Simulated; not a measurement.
# Ca4Ir4O12, r2SCAN: a self-consistent calculation at fixed positions

Program: an electronic-structure code (development build), plane waves with its own PAW datasets. The cell is strained, with displaced atoms. It was generated, and needn't be a real material.

## Input

Lengths are in Å, energies in eV and positions fractional. Keys for the starting density, mixing and convergence are left out.

```yaml
crystal:
  lattice:
    - [6.329873, 0.084275, 0.000104]
    - [1.516076, -5.044552, 0.013062]
    - [-0.00012, 0.019255, -7.388092]
  atoms:
    - { symbol: Ca, position: [0.096621, 0.503515, 0.744473] }
    - { symbol: Ca, position: [0.573287, 0.473961, 0.747411] }
    - { symbol: Ca, position: [0.369218, 0.43166, 0.271244] }
    - { symbol: Ca, position: [0.873606, 0.514758, 0.242512] }
    - { symbol: Ir, position: [0.986141, 0.014458, 0.991054] }
    - { symbol: Ir, position: [0.465808, 0.029339, 0.013338] }
    - { symbol: Ir, position: [0.039385, 0.080555, 0.496892] }
    - { symbol: Ir, position: [0.465031, 0.953936, 0.470623] }
    - { symbol: O, position: [0.44775, 0.155692, 0.718939] }
    - { symbol: O, position: [0.958898, 0.163959, 0.714902] }
    - { symbol: O, position: [0.03437, 0.849759, 0.246955] }
    - { symbol: O, position: [0.546926, 0.857918, 0.261987] }
    - { symbol: O, position: [0.291091, 0.737452, 0.954306] }
    - { symbol: O, position: [0.812238, 0.748896, 0.931806] }
    - { symbol: O, position: [0.17344, 0.299948, 0.428199] }
    - { symbol: O, position: [0.682609, 0.230878, 0.437001] }
    - { symbol: O, position: [0.220374, 0.259337, 0.032018] }
    - { symbol: O, position: [0.657388, 0.240595, 0.027968] }
    - { symbol: O, position: [0.284246, 0.749468, 0.548764] }
    - { symbol: O, position: [0.835954, 0.754421, 0.546743] }
kpoints:
  mp_grid: { grid: [3, 4, 3], shift: [0.0, 0.0, 0.0] }
magnetization:
  spin_polarized: false
scf:
  occupations: { method: fermi_dirac }
  lower_state_search: "off"
hamiltonian:
  pseudopotentials: { kind: paw }
  xc: r2scan
basis:
  ecutwfc: 500
```

## Result

- Free energy: -61897.9696 eV per cell, -3094.8985 eV per atom (its zero depends on the PAW datasets)
- Energy extrapolated to zero smearing: -61897.7703 eV per cell
- Valence electrons: 180
- k-points at the start of the run: 19
- Spin: not polarised

Electrons near each atom are the smooth valence density's integral over a sphere (radii in Å: Ca 1.40, Ir 1.40, O 0.95). The spheres may overlap, only waves up to 11 Å⁻¹ are summed, and the values aren't ionic charges.

| Atom | Electrons |
|---|---|
| Ca 1 | 8.68 |
| Ca 2 | 8.67 |
| Ca 3 | 8.91 |
| Ca 4 | 8.58 |
| Ir 5 | 15.98 |
| Ir 6 | 16.87 |
| Ir 7 | 17.28 |
| Ir 8 | 17.00 |
| O 9 | 5.70 |
| O 10 | 5.92 |
| O 11 | 5.63 |
| O 12 | 5.99 |
| O 13 | 5.65 |
| O 14 | 5.64 |
| O 15 | 6.04 |
| O 16 | 5.60 |
| O 17 | 5.95 |
| O 18 | 5.78 |
| O 19 | 5.79 |
| O 20 | 5.54 |

Long-wave Fourier components of the smooth valence density, as its integral over the cell times exp(-iG·r), in electrons:

| h k l | d, Å | Re | Im |
|---|---|---|---|
| 0 0 1 | 7.388 | -3.06 | -3.04 |
| 1 0 0 | 6.086 | 0.62 | -11.1 |
| 0 1 0 | 5.064 | 33.0 | -10.2 |
| 1 0 1 | 4.701 | -1.85 | 8.34 |
| 1 0 -1 | 4.694 | -1.63 | 0.37 |
| 1 1 0 | 4.558 | -5.68 | -3.72 |
| 0 1 -1 | 4.187 | -1.16 | 3.82 |
| 0 1 1 | 4.167 | 5.00 | -3.78 |
| 1 1 -1 | 3.885 | 1.30 | 4.95 |
| 1 1 1 | 3.873 | 0.94 | 20.3 |
| 0 0 2 | 3.694 | 31.6 | 5.63 |
| 1 -1 0 | 3.454 | 0.92 | -2.47 |
| 1 0 2 | 3.160 | 0.80 | -8.74 |
| 1 0 -2 | 3.156 | 0.56 | -4.39 |

This state isn't known to be the ground state.
